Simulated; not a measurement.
# NaYbS2, a composed functional: a self-consistent calculation at fixed positions

Program: an electronic-structure code (development build), plane waves with its own PAW datasets. The cell is a known structure type with other elements put in, at an estimated volume. It was generated, and needn't be a real material.

## Input

Lengths are in Å, energies in eV and positions fractional. Keys for the starting density, mixing and convergence are left out.

```yaml
crystal:
  lattice:
    - [1.941528, 3.362823, 0.0]
    - [-1.941528, 3.362823, 0.0]
    - [0.0, -2.241879, 6.627459]
  atoms:
    - { symbol: Na, position: [0.0, 0.0, 0.0] }
    - { symbol: Yb, position: [0.5, 0.5, 0.5] }
    - { symbol: S, position: [0.24238, 0.24238, 0.72714] }
    - { symbol: S, position: [0.75762, 0.75762, 0.27286] }
kpoints:
  mp_grid: { grid: [5, 5, 3], shift: [0.5, 0.5, 0.0] }
magnetization:
  spin_polarized: false
scf:
  occupations: { method: fermi_dirac, width: 0.1158 }
  lower_state_search: standard
hamiltonian:
  pseudopotentials: { kind: paw }
  xc: { exchange: r2scan, correlation: pbe }
basis:
  ecutwfc: 500
```

## Result

- Free energy: -17111.7601 eV per cell, -4277.9400 eV per atom (its zero depends on the PAW datasets)
- Energy extrapolated to zero smearing: -17111.6359 eV per cell
- Valence electrons: 45
- k-points at the start of the run: 24
- Spin: not polarised

Electrons near each atom are the smooth valence density's integral over a sphere (radii in Å: Na 1.40, Yb 1.40, S 1.32). The spheres may overlap, only waves up to 11 Å⁻¹ are summed, and the values aren't ionic charges.

| Atom | Electrons |
|---|---|
| Na 1 | 8.26 |
| Yb 2 | 21.99 |
| S 3 | 5.44 |
| S 4 | 5.44 |

Long-wave Fourier components of the smooth valence density, as the integral over the cell of the density times exp(-iG·r), in electrons:

| h k l | d, Å | Re | Im |
|---|---|---|---|
| 0 0 1 | 6.628 | -14.9 | 0.00 |
| 1 0 0 | 3.316 | -10.0 | 0.00 |
| 0 1 0 | 3.316 | -10.0 | 0.00 |
| 1 1 -1 | 3.316 | -10.0 | 0.00 |
| 0 0 2 | 3.314 | 18.2 | 0.00 |
| 1 0 -1 | 3.186 | 17.8 | 0.00 |
| 0 1 -1 | 3.186 | 17.8 | 0.00 |
| 1 1 0 | 3.186 | 17.8 | 0.00 |
| 1 0 1 | 2.785 | 26.7 | 0.00 |
| 0 1 1 | 2.785 | 26.7 | 0.00 |
| 1 1 -2 | 2.785 | 26.7 | 0.00 |
| 1 0 -2 | 2.568 | -7.59 | 0.00 |
| 0 1 -2 | 2.568 | -7.59 | 0.00 |
| 1 1 1 | 2.568 | -7.59 | 0.00 |

This state isn't known to be the ground state.
